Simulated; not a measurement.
# O10Bi4Cr2, r2SCAN: a self-consistent calculation at fixed positions

Program: an electronic-structure code (development build), plane waves with its own PAW datasets. The cell is a known structure type with other elements put in, at an estimated volume. It was generated, and needn't be a real material.

## Input

Lengths are in Å, energies in eV and positions fractional. Keys for the starting density, mixing and convergence are left out.

```yaml
crystal:
  lattice:
    - [0.0, 5.718154, 0.0]
    - [7.095191, -2.859077, 0.0]
    - [3.078453, 0.0, -6.503702]
  atoms:
    - { symbol: O, position: [0.0894, 0.7046, 0.7757] }
    - { symbol: O, position: [0.3848, 0.2954, 0.2243] }
    - { symbol: O, position: [0.9106, 0.2954, 0.2243] }
    - { symbol: O, position: [0.6152, 0.7046, 0.7757] }
    - { symbol: Bi, position: [0.1438, 0.2876, 0.8854] }
    - { symbol: Bi, position: [0.8562, 0.7124, 0.1146] }
    - { symbol: Bi, position: [0.5203, 0.0406, 0.7308] }
    - { symbol: Bi, position: [0.4797, 0.9594, 0.2692] }
    - { symbol: Cr, position: [0.8298, 0.6596, 0.6615] }
    - { symbol: Cr, position: [0.1702, 0.3404, 0.3385] }
    - { symbol: O, position: [0.254, 0.0, 0.0] }
    - { symbol: O, position: [0.746, 0.0, 0.0] }
    - { symbol: O, position: [0.0911, 0.1822, 0.5934] }
    - { symbol: O, position: [0.9089, 0.8178, 0.4066] }
    - { symbol: O, position: [0.7039, 0.4078, 0.7013] }
    - { symbol: O, position: [0.2961, 0.5922, 0.2987] }
kpoints:
  mp_grid: { grid: [4, 3, 3], shift: [0.5, 0.0, 0.5] }
magnetization:
  spin_polarized: false
scf:
  occupations: { method: fermi_dirac }
  lower_state_search: "off"
hamiltonian:
  pseudopotentials: { kind: paw }
  xc: r2scan
basis:
  ecutwfc: 500
```

## Result

- Free energy: -62090.2092 eV per cell, -3880.6381 eV per atom (its zero depends on the PAW datasets)
- Energy extrapolated to zero smearing: -62090.0329 eV per cell
- Valence electrons: 148
- k-points at the start of the run: 18
- Spin: not polarised

Electrons near each atom are the smooth valence density's integral over a sphere (radii in Å: O 0.95, Bi 1.40, Cr 1.40). The spheres may overlap, only waves up to 11 Å⁻¹ are summed, and the values aren't ionic charges.

| Atom | Electrons |
|---|---|
| O 1 | 5.67 |
| O 2 | 5.67 |
| O 3 | 5.67 |
| O 4 | 5.67 |
| Bi 5 | 12.47 |
| Bi 6 | 12.47 |
| Bi 7 | 12.49 |
| Bi 8 | 12.49 |
| Cr 9 | 16.27 |
| Cr 10 | 16.27 |
| O 11 | 5.65 |
| O 12 | 5.65 |
| O 13 | 5.68 |
| O 14 | 5.68 |
| O 15 | 5.69 |
| O 16 | 5.69 |

Long-wave Fourier components of the smooth valence density, as its integral over the cell times exp(-iG·r), in electrons:

| h k l | d, Å | Re | Im |
|---|---|---|---|
| 0 0 1 | 6.504 | 4.75 | 0.00 |
| 0 1 0 | 6.413 | 5.02 | 0.00 |
| 0 1 1 | 6.037 | 3.35 | 0.00 |
| 1 0 0 | 5.223 | 9.68 | 0.00 |
| 1 -1 0 | 5.223 | 9.68 | 0.00 |
| 1 0 1 | 4.470 | -16.1 | 0.00 |
| 1 -1 -1 | 4.470 | -16.1 | 0.00 |
| 0 1 -1 | 3.822 | 15.2 | 0.00 |
| 1 0 -1 | 3.765 | 15.1 | 0.00 |
| 1 -1 1 | 3.765 | 15.1 | 0.00 |
| 0 1 2 | 3.584 | 25.0 | 0.00 |
| 1 1 1 | 3.577 | 8.99 | 0.00 |
| 1 -2 -1 | 3.577 | 8.99 | 0.00 |
| 0 2 1 | 3.538 | 26.5 | 0.00 |

This state isn't known to be the ground state.
